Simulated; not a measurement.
# AuY, PBE: a self-consistent calculation at fixed positions

Program: an electronic-structure code (development build), plane waves with its own PAW datasets. The cell matches entry 1510318 of the Crystallography Open Database, at 1.050 times its volume per atom.

## Input

Lengths are in Å, energies in eV and positions fractional. Keys for the starting density, mixing and convergence are left out.

```yaml
crystal:
  lattice:
    - [3.616758, 0.0, 0.0]
    - [0.0, 3.616758, 0.0]
    - [0.0, 0.0, 3.616758]
  atoms:
    - { symbol: Au, position: [0.0, 0.0, 0.0] }
    - { symbol: "Y", position: [0.5, 0.5, 0.5] }
kpoints:
  mp_grid: { grid: [5, 5, 5], shift: [0.5, 0.5, 0.5] }
magnetization:
  spin_polarized: false
scf:
  occupations: { method: fermi_dirac }
  lower_state_search: "off"
hamiltonian:
  pseudopotentials: { kind: paw }
  xc: pbe
basis:
  ecutwfc: 420
```

## Result

- Free energy: -16999.7118 eV per cell, -8499.8559 eV per atom (its zero depends on the PAW datasets)
- Energy extrapolated to zero smearing: -16999.6768 eV per cell
- Valence electrons: 30
- k-points at the start of the run: 10
- Spin: not polarised

Electrons near each atom are the smooth valence density's integral over a sphere (radii in Å: Au 1.40, Y 1.40). The spheres may overlap, only waves up to 11 Å⁻¹ are summed, and the values aren't ionic charges.

| Atom | Electrons |
|---|---|
| Au 1 | 17.86 |
| Y 2 | 8.82 |

Long-wave Fourier components of the smooth valence density, as its integral over the cell times exp(-iG·r), in electrons:

| h k l | d, Å | Re | Im |
|---|---|---|---|
| 0 0 1 | 3.617 | 7.24 | 0.00 |
| 0 1 0 | 3.617 | 7.24 | 0.00 |
| 1 0 0 | 3.617 | 7.24 | 0.00 |
| 0 1 1 | 2.557 | 14.2 | 0.00 |
| 0 1 -1 | 2.557 | 14.2 | 0.00 |
| 1 0 1 | 2.557 | 14.2 | 0.00 |
| 1 0 -1 | 2.557 | 14.2 | 0.00 |
| 1 1 0 | 2.557 | 14.2 | 0.00 |
| 1 -1 0 | 2.557 | 14.2 | 0.00 |
| 1 1 1 | 2.088 | 4.31 | 0.00 |
| 1 1 -1 | 2.088 | 4.31 | 0.00 |
| 1 -1 1 | 2.088 | 4.31 | 0.00 |
| 1 -1 -1 | 2.088 | 4.31 | 0.00 |
| 0 0 2 | 1.808 | 8.06 | 0.00 |

This state isn't known to be the ground state.
